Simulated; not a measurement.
# KAlS2O8, PBE: a self-consistent calculation at fixed positions

Program: an electronic-structure code (development build), plane waves with its own PAW datasets. The cell is a slab in vacuum. It was generated, and needn't be a real material.

## Input

Lengths are in Å, energies in eV and positions fractional. Keys for the starting density, mixing and convergence are left out.

```yaml
crystal:
  lattice:
    - [7.770614, 0.0, 0.0]
    - [0.094054, 4.512419, 0.0]
    - [0.0, 0.0, 19.78431632]
  atoms:
    - { symbol: K, position: [0.994666, 0.720519, 0.50199391] }
    - { symbol: Al, position: [0.494612, 0.731085, 0.50115788] }
    - { symbol: S, position: [0.217486, 0.246216, 0.43351773] }
    - { symbol: S, position: [0.762352, 0.212008, 0.56971444] }
    - { symbol: O, position: [0.012225, 0.246569, 0.43332182] }
    - { symbol: O, position: [0.979093, 0.201927, 0.57036676] }
    - { symbol: O, position: [0.307501, 0.868234, 0.56997637] }
    - { symbol: O, position: [0.307728, 0.378368, 0.49982957] }
    - { symbol: O, position: [0.312562, 0.91179, 0.43327661] }
    - { symbol: O, position: [0.67745, 0.884169, 0.56875785] }
    - { symbol: O, position: [0.682737, 0.894142, 0.42963324] }
    - { symbol: O, position: [0.674098, 0.380602, 0.50396953] }
kpoints:
  mp_grid: { grid: [3, 4, 1], shift: [0.0, 0.5, 0.0] }
magnetization:
  spin_polarized: false
scf:
  occupations: { method: cold, width: 0.0878 }
  lower_state_search: "off"
hamiltonian:
  pseudopotentials: { kind: paw }
  xc: pbe
efield:
  axis: 3
  dipole_correction: true
  amplitude: -0.196
basis:
  ecutwfc: 420
```

## Result

- Free energy: -8406.9822 eV per cell, -700.5819 eV per atom (its zero depends on the PAW datasets)
- Energy extrapolated to zero smearing: -8406.9792 eV per cell
- Valence electrons: 72
- k-points at the start of the run: 6
- Spin: not polarised

Electrons near each atom are the smooth valence density's integral over a sphere (radii in Å: K 1.40, Al 1.40, S 1.32, O 0.95). The spheres may overlap, only waves up to 11 Å⁻¹ are summed, and the values aren't ionic charges.

| Atom | Electrons |
|---|---|
| K 1 | 7.92 |
| Al 2 | 2.13 |
| S 3 | 6.99 |
| S 4 | 6.68 |
| O 5 | 5.65 |
| O 6 | 5.56 |
| O 7 | 5.29 |
| O 8 | 5.69 |
| O 9 | 5.65 |
| O 10 | 5.69 |
| O 11 | 5.26 |
| O 12 | 5.66 |

Long-wave Fourier components of the smooth valence density, as its integral over the cell times exp(-iG·r), in electrons:

| h k l | d, Å | Re | Im |
|---|---|---|---|
| 0 0 1 | 19.784 | -66.7 | 0.61 |
| 0 0 2 | 9.892 | 52.3 | -0.99 |
| 1 0 0 | 7.769 | 4.92 | 0.04 |
| 1 0 1 | 7.231 | -8.87 | -0.07 |
| 1 0 -1 | 7.231 | -0.25 | 0.17 |
| 0 0 3 | 6.595 | -32.6 | 1.04 |
| 1 0 2 | 6.110 | 11.1 | -0.05 |
| 1 0 -2 | 6.110 | -3.91 | -0.53 |
| 1 0 3 | 5.028 | -11.1 | 0.19 |
| 1 0 -3 | 5.028 | 6.62 | 0.92 |
| 0 0 4 | 4.946 | 12.6 | -0.79 |
| 0 1 0 | 4.512 | 9.88 | -3.80 |
| 0 1 1 | 4.399 | -8.62 | 3.81 |
| 0 1 -1 | 4.399 | -7.49 | 2.97 |

This state isn't known to be the ground state.
